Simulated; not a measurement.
# V2Na2F4O4, r2SCAN: a self-consistent calculation at fixed positions

Program: an electronic-structure code (development build), plane waves with its own PAW datasets. The cell matches entry 2019932 of the Crystallography Open Database, at 0.963 times its volume per atom.

## Input

Lengths are in Å, energies in eV and positions fractional. Keys for the starting density, mixing and convergence are left out.

```yaml
crystal:
  lattice:
    - [6.28961308, 0.0, 0.0]
    - [0.0, 3.57981589, 0.0]
    - [-2.47356884, 0.0, 6.66190406]
  atoms:
    - { symbol: V, position: [0.36125, 0.25, 0.28387] }
    - { symbol: V, position: [0.63875, 0.75, 0.71613] }
    - { symbol: Na, position: [0.135, 0.25, 0.70839] }
    - { symbol: Na, position: [0.865, 0.75, 0.29161] }
    - { symbol: F, position: [0.1213, 0.25, 0.3815] }
    - { symbol: F, position: [0.8787, 0.75, 0.6185] }
    - { symbol: F, position: [0.6398, 0.25, 0.2589] }
    - { symbol: F, position: [0.3602, 0.75, 0.7411] }
    - { symbol: O, position: [0.5938, 0.25, 0.643] }
    - { symbol: O, position: [0.4062, 0.75, 0.357] }
    - { symbol: O, position: [0.2142, 0.25, 0.0565] }
    - { symbol: O, position: [0.7858, 0.75, 0.9435] }
kpoints:
  mp_grid: { grid: [3, 5, 3], shift: [0.5, 0.5, 0.5] }
magnetization:
  spin_polarized: false
scf:
  occupations: { method: fermi_dirac }
  lower_state_search: "off"
hamiltonian:
  pseudopotentials: { kind: paw }
  xc: r2scan
basis:
  ecutwfc: 500
```

## Result

- Free energy: -14336.4035 eV per cell, -1194.7003 eV per atom (its zero depends on the PAW datasets)
- Energy extrapolated to zero smearing: -14336.4035 eV per cell
- Valence electrons: 96
- k-points at the start of the run: 15
- Spin: not polarised

Electrons near each atom are the smooth valence density's integral over a sphere (radii in Å: V 1.40, Na 1.40, F 0.96, O 0.95). The spheres may overlap, only waves up to 11 Å⁻¹ are summed, and the values aren't ionic charges.

| Atom | Electrons |
|---|---|
| V 1 | 14.56 |
| V 2 | 14.56 |
| Na 3 | 8.40 |
| Na 4 | 8.40 |
| F 5 | 6.78 |
| F 6 | 6.78 |
| F 7 | 6.78 |
| F 8 | 6.78 |
| O 9 | 5.76 |
| O 10 | 5.76 |
| O 11 | 5.78 |
| O 12 | 5.78 |

Long-wave Fourier components of the smooth valence density, as the integral over the cell of the density times exp(-iG·r), in electrons:

| h k l | d, Å | Re | Im |
|---|---|---|---|
| 0 0 1 | 6.662 | -16.1 | 0.00 |
| 1 0 0 | 5.896 | -9.35 | 0.00 |
| 1 0 -1 | 5.458 | 11.1 | 0.00 |
| 1 0 1 | 3.806 | -6.28 | 0.00 |
| 1 0 -2 | 3.462 | 7.46 | 0.00 |
| 0 0 2 | 3.331 | -33.3 | 0.00 |
| 0 1 1 | 3.153 | -18.0 | 0.00 |
| 0 1 -1 | 3.153 | 18.0 | 0.00 |
| 2 0 -1 | 3.129 | -24.8 | 0.00 |
| 1 1 0 | 3.060 | -25.4 | 0.00 |
| 1 -1 0 | 3.060 | 25.4 | 0.00 |
| 1 1 -1 | 2.993 | -14.6 | 0.00 |
| 1 -1 -1 | 2.993 | 14.6 | 0.00 |
| 2 0 0 | 2.948 | -10.6 | 0.00 |

This state isn't known to be the ground state.
